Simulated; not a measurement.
# RbGdS2, r2SCAN: a self-consistent calculation at fixed positions

Program: an electronic-structure code (development build), plane waves with its own PAW datasets. The cell is strained, with displaced atoms. It was generated, and needn't be a real material.

## Input

Lengths are in Å, energies in eV and positions fractional. Keys for the starting density, mixing and convergence are left out.

```yaml
crystal:
  lattice:
    - [4.083295, 0.00749, 0.005537]
    - [-2.035161, 3.540377, 0.017737]
    - [-2.029182, 1.221693, 7.636466]
  atoms:
    - { symbol: Rb, position: [0.001686, 0.014392, 0.988668] }
    - { symbol: Gd, position: [0.48877, 0.491633, 0.498472] }
    - { symbol: S, position: [0.239974, 0.762232, 0.697763] }
    - { symbol: S, position: [0.766558, 0.222457, 0.301232] }
kpoints:
  mp_grid: { grid: [5, 5, 3], shift: [0.0, 0.0, 0.0] }
magnetization:
  spin_polarized: true
scf:
  occupations: { method: fermi_dirac }
hamiltonian:
  pseudopotentials: { kind: paw }
  xc: r2scan
basis:
  ecutwfc: 500
```

## Result

- Free energy: -14444.3078 eV per cell, -3611.0770 eV per atom (its zero depends on the PAW datasets)
- Energy extrapolated to zero smearing: -14444.3078 eV per cell
- Valence electrons: 39
- k-points at the start of the run: 38
- Spin: collinear
- Total spin moment of the cell: about 7.0 μB

Electrons near each atom are the smooth valence density's integral over a sphere (radii in Å: Rb 1.40, Gd 1.40, S 1.32). The spheres may overlap, only waves up to 11 Å⁻¹ are summed, and the values aren't ionic charges. The spin moments are the program's own, from other spheres that don't overlap.

| Atom | Electrons | Spin moment, μB |
|---|---|---|
| Rb 1 | 7.49 | 0.00 |
| Gd 2 | 15.60 | 6.97 |
| S 3 | 5.42 | -0.03 |
| S 4 | 5.40 | -0.03 |

Long-wave Fourier components of the smooth valence density, as its integral over the cell times exp(-iG·r), in electrons:

| h k l | d, Å | Re | Im |
|---|---|---|---|
| 0 0 1 | 7.632 | -11.9 | 0.38 |
| 0 0 2 | 3.816 | 11.6 | 0.96 |
| 1 0 0 | 3.506 | -6.04 | -0.90 |
| 0 1 0 | 3.496 | -5.78 | -1.01 |
| 1 -1 -1 | 3.493 | -5.82 | -0.11 |
| 0 1 1 | 3.397 | 9.79 | 0.29 |
| 1 0 -1 | 3.377 | 9.81 | 0.46 |
| 1 -1 0 | 3.372 | 9.79 | 1.03 |
| 1 0 1 | 3.024 | 19.7 | 0.99 |
| 1 -1 -2 | 3.011 | 19.5 | -0.64 |
| 0 1 -1 | 2.998 | 19.3 | 0.00 |
| 0 1 2 | 2.818 | -3.56 | -0.38 |
| 1 -1 1 | 2.792 | -3.61 | 0.13 |
| 1 0 -2 | 2.792 | -3.46 | -1.15 |

This state isn't known to be the ground state.
